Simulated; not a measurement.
# Se6F2Ag2Bi4, r2SCAN: a self-consistent calculation at fixed positions

Program: an electronic-structure code (development build), plane waves with its own PAW datasets. The cell is a known structure type with other elements put in, at an estimated volume. It was generated, and needn't be a real material.

## Input

Lengths are in Å, energies in eV and positions fractional. Keys for the starting density, mixing and convergence are left out.

```yaml
crystal:
  lattice:
    - [7.67005, 0.0, 0.0]
    - [0.0, 3.950262, 0.0]
    - [-2.622013, 0.0, 10.384935]
  atoms:
    - { symbol: Se, position: [0.04734, 0.25, 0.1522] }
    - { symbol: Se, position: [0.95266, 0.75, 0.8478] }
    - { symbol: Se, position: [0.20156, 0.25, 0.66381] }
    - { symbol: Se, position: [0.79844, 0.75, 0.33619] }
    - { symbol: F, position: [0.5955, 0.25, 0.8998] }
    - { symbol: F, position: [0.4045, 0.75, 0.1002] }
    - { symbol: Ag, position: [0.04709, 0.25, 0.41366] }
    - { symbol: Ag, position: [0.95291, 0.75, 0.58634] }
    - { symbol: Se, position: [0.69322, 0.25, 0.587] }
    - { symbol: Se, position: [0.30678, 0.75, 0.413] }
    - { symbol: Bi, position: [0.53023, 0.25, 0.3434] }
    - { symbol: Bi, position: [0.46977, 0.75, 0.6566] }
    - { symbol: Bi, position: [0.18924, 0.25, 0.93262] }
    - { symbol: Bi, position: [0.81076, 0.75, 0.06738] }
kpoints:
  mp_grid: { grid: [3, 5, 2], shift: [0.0, 0.0, 0.5] }
magnetization:
  spin_polarized: false
scf:
  occupations: { method: fermi_dirac }
  lower_state_search: "off"
hamiltonian:
  pseudopotentials: { kind: paw }
  xc: r2scan
basis:
  ecutwfc: 500
```

## Result

- Free energy: -99342.7466 eV per cell, -7095.9105 eV per atom (its zero depends on the PAW datasets)
- Energy extrapolated to zero smearing: -99342.7410 eV per cell
- Valence electrons: 208
- k-points at the start of the run: 9
- Spin: not polarised

Electrons near each atom are the smooth valence density's integral over a sphere (radii in Å: Se 1.40, F 0.96, Ag 1.40, Bi 1.40). The spheres may overlap, only waves up to 11 Å⁻¹ are summed, and the values aren't ionic charges.

| Atom | Electrons |
|---|---|
| Se 1 | 15.14 |
| Se 2 | 15.14 |
| Se 3 | 15.17 |
| Se 4 | 15.17 |
| F 5 | 6.63 |
| F 6 | 6.63 |
| Ag 7 | 18.10 |
| Ag 8 | 18.10 |
| Se 9 | 15.19 |
| Se 10 | 15.19 |
| Bi 11 | 12.74 |
| Bi 12 | 12.74 |
| Bi 13 | 12.66 |
| Bi 14 | 12.66 |

Long-wave Fourier components of the smooth valence density, as its integral over the cell times exp(-iG·r), in electrons:

| h k l | d, Å | Re | Im |
|---|---|---|---|
| 0 0 1 | 10.385 | -34.5 | 0.00 |
| 1 0 0 | 7.437 | 33.3 | 0.00 |
| 1 0 -1 | 6.898 | -1.21 | 0.00 |
| 1 0 1 | 5.448 | 10.3 | 0.00 |
| 0 0 2 | 5.192 | 16.2 | 0.00 |
| 1 0 -2 | 4.851 | 3.13 | 0.00 |
| 1 0 2 | 3.839 | 10.4 | 0.00 |
| 2 0 -1 | 3.809 | -8.51 | 0.00 |
| 2 0 0 | 3.718 | 14.0 | 0.00 |
| 0 1 1 | 3.692 | -1.83 | 0.00 |
| 0 1 -1 | 3.692 | 1.83 | 0.00 |
| 1 1 0 | 3.489 | -22.2 | 0.00 |
| 1 -1 0 | 3.489 | 22.2 | 0.00 |
| 1 0 -3 | 3.481 | -5.29 | 0.00 |

This state isn't known to be the ground state.
